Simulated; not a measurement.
# AgY, PBE: a self-consistent calculation at fixed positions

Program: an electronic-structure code (development build), plane waves with its own PAW datasets. The cell is a known structure type with other elements put in, then strained and with its atoms displaced. It was generated, and needn't be a real material.

## Input

Lengths are in Å, energies in eV and positions fractional. Keys for the starting density, mixing and convergence are left out.

```yaml
crystal:
  lattice:
    - [3.647715, 0.000498, 0.00089]
    - [0.000498, 3.647485, 0.001738]
    - [0.00089, 0.001738, 3.646298]
  atoms:
    - { symbol: Ag, position: [0.970573, 0.991216, 0.011516] }
    - { symbol: "Y", position: [0.499961, 0.489492, 0.512119] }
kpoints:
  mp_grid: { grid: [5, 5, 5], shift: [0.0, 0.0, 0.0] }
magnetization:
  spin_polarized: false
scf:
  occupations: { method: fermi_dirac, width: 0.1253 }
  lower_state_search: "off"
hamiltonian:
  pseudopotentials: { kind: paw }
  xc: pbe
basis:
  ecutwfc: 420
```

## Result

- Free energy: -11439.9779 eV per cell, -5719.9889 eV per atom (its zero depends on the PAW datasets)
- Energy extrapolated to zero smearing: -11439.9465 eV per cell
- Valence electrons: 30
- k-points at the start of the run: 63
- Spin: not polarised

Electrons near each atom are the smooth valence density's integral over a sphere (radii in Å: Ag 1.40, Y 1.40). The spheres may overlap, only waves up to 11 Å⁻¹ are summed, and the values aren't ionic charges.

| Atom | Electrons |
|---|---|
| Ag 1 | 18.11 |
| Y 2 | 8.80 |

Long-wave Fourier components of the smooth valence density, as the integral over the cell of the density times exp(-iG·r), in electrons:

| h k l | d, Å | Re | Im |
|---|---|---|---|
| 1 0 0 | 3.648 | 7.72 | 2.64 |
| 0 1 0 | 3.647 | 7.96 | 0.37 |
| 0 0 1 | 3.646 | 7.94 | -0.55 |
| 0 1 1 | 2.580 | 15.4 | -0.23 |
| 1 1 0 | 2.580 | 15.1 | 2.93 |
| 1 0 1 | 2.579 | 15.3 | 0.92 |
| 1 -1 0 | 2.579 | 15.3 | 1.16 |
| 1 0 -1 | 2.578 | 15.0 | 3.15 |
| 0 1 -1 | 2.578 | 15.3 | 2.02 |
| 1 1 1 | 2.107 | 5.49 | 1.51 |
| 1 -1 -1 | 2.106 | 5.43 | 1.74 |
| 1 -1 1 | 2.105 | 5.63 | 0.96 |
| 1 1 -1 | 2.105 | 5.22 | 2.26 |
| 2 0 0 | 1.824 | 9.05 | 2.63 |

This state isn't known to be the ground state.
